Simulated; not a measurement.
# BrSmBi2O4, PBE: a self-consistent calculation at fixed positions

Program: an electronic-structure code (development build), plane waves with its own PAW datasets. The cell is strained, with displaced atoms. It was generated, and needn't be a real material.

## Input

Lengths are in Å, energies in eV and positions fractional. Keys for the starting density, mixing and convergence are left out.

```yaml
crystal:
  lattice:
    - [3.877944, 0.017261, -0.000202]
    - [0.017261, 3.911482, -0.017428]
    - [-0.000476, -0.040998, 9.109937]
  atoms:
    - { symbol: Br, position: [0.973789, 0.005848, 0.501756] }
    - { symbol: Sm, position: [0.019584, 0.987898, 0.016555] }
    - { symbol: Bi, position: [0.496799, 0.508846, 0.731475] }
    - { symbol: Bi, position: [0.485029, 0.473634, 0.292717] }
    - { symbol: O, position: [0.504557, 0.029367, 0.815337] }
    - { symbol: O, position: [0.987409, 0.489514, 0.852294] }
    - { symbol: O, position: [0.493583, 0.002023, 0.159216] }
    - { symbol: O, position: [0.963539, 0.482982, 0.156491] }
kpoints:
  mp_grid: { grid: [5, 5, 2], shift: [0.0, 0.0, 0.5] }
magnetization:
  spin_polarized: false
scf:
  occupations: { method: fermi_dirac }
  lower_state_search: "off"
hamiltonian:
  pseudopotentials: { kind: paw }
  xc: pbe
basis:
  ecutwfc: 420
```

## Result

- Free energy: -38090.3728 eV per cell, -4761.2966 eV per atom (its zero depends on the PAW datasets)
- Energy extrapolated to zero smearing: -38090.0141 eV per cell
- Valence electrons: 77
- k-points at the start of the run: 25
- Spin: not polarised

Electrons near each atom are the smooth valence density's integral over a sphere (radii in Å: Br 1.40, Sm 1.40, Bi 1.40, O 0.95). The spheres may overlap, only waves up to 11 Å⁻¹ are summed, and the values aren't ionic charges.

| Atom | Electrons |
|---|---|
| Br 1 | 6.08 |
| Sm 2 | 13.73 |
| Bi 3 | 12.91 |
| Bi 4 | 12.66 |
| O 5 | 5.73 |
| O 6 | 5.67 |
| O 7 | 5.69 |
| O 8 | 5.67 |

Long-wave Fourier components of the smooth valence density, as its integral over the cell times exp(-iG·r), in electrons:

| h k l | d, Å | Re | Im |
|---|---|---|---|
| 0 0 1 | 9.110 | 15.2 | -0.75 |
| 0 0 2 | 4.555 | -13.1 | -0.27 |
| 0 1 0 | 3.911 | -4.57 | -2.29 |
| 1 0 0 | 3.878 | -4.88 | -0.24 |
| 0 1 -1 | 3.606 | 10.1 | 1.27 |
| 0 1 1 | 3.582 | 7.46 | -0.60 |
| 1 0 -1 | 3.568 | 11.3 | 1.02 |
| 1 0 1 | 3.568 | 10.4 | -2.55 |
| 0 0 3 | 3.037 | -3.69 | -6.03 |
| 0 1 -2 | 2.981 | 22.1 | 6.97 |
| 0 1 2 | 2.954 | 24.5 | -2.87 |
| 1 0 -2 | 2.953 | 26.6 | 2.56 |
| 1 0 2 | 2.953 | 27.6 | -3.10 |
| 1 1 0 | 2.766 | 7.72 | 0.27 |

This state isn't known to be the ground state.
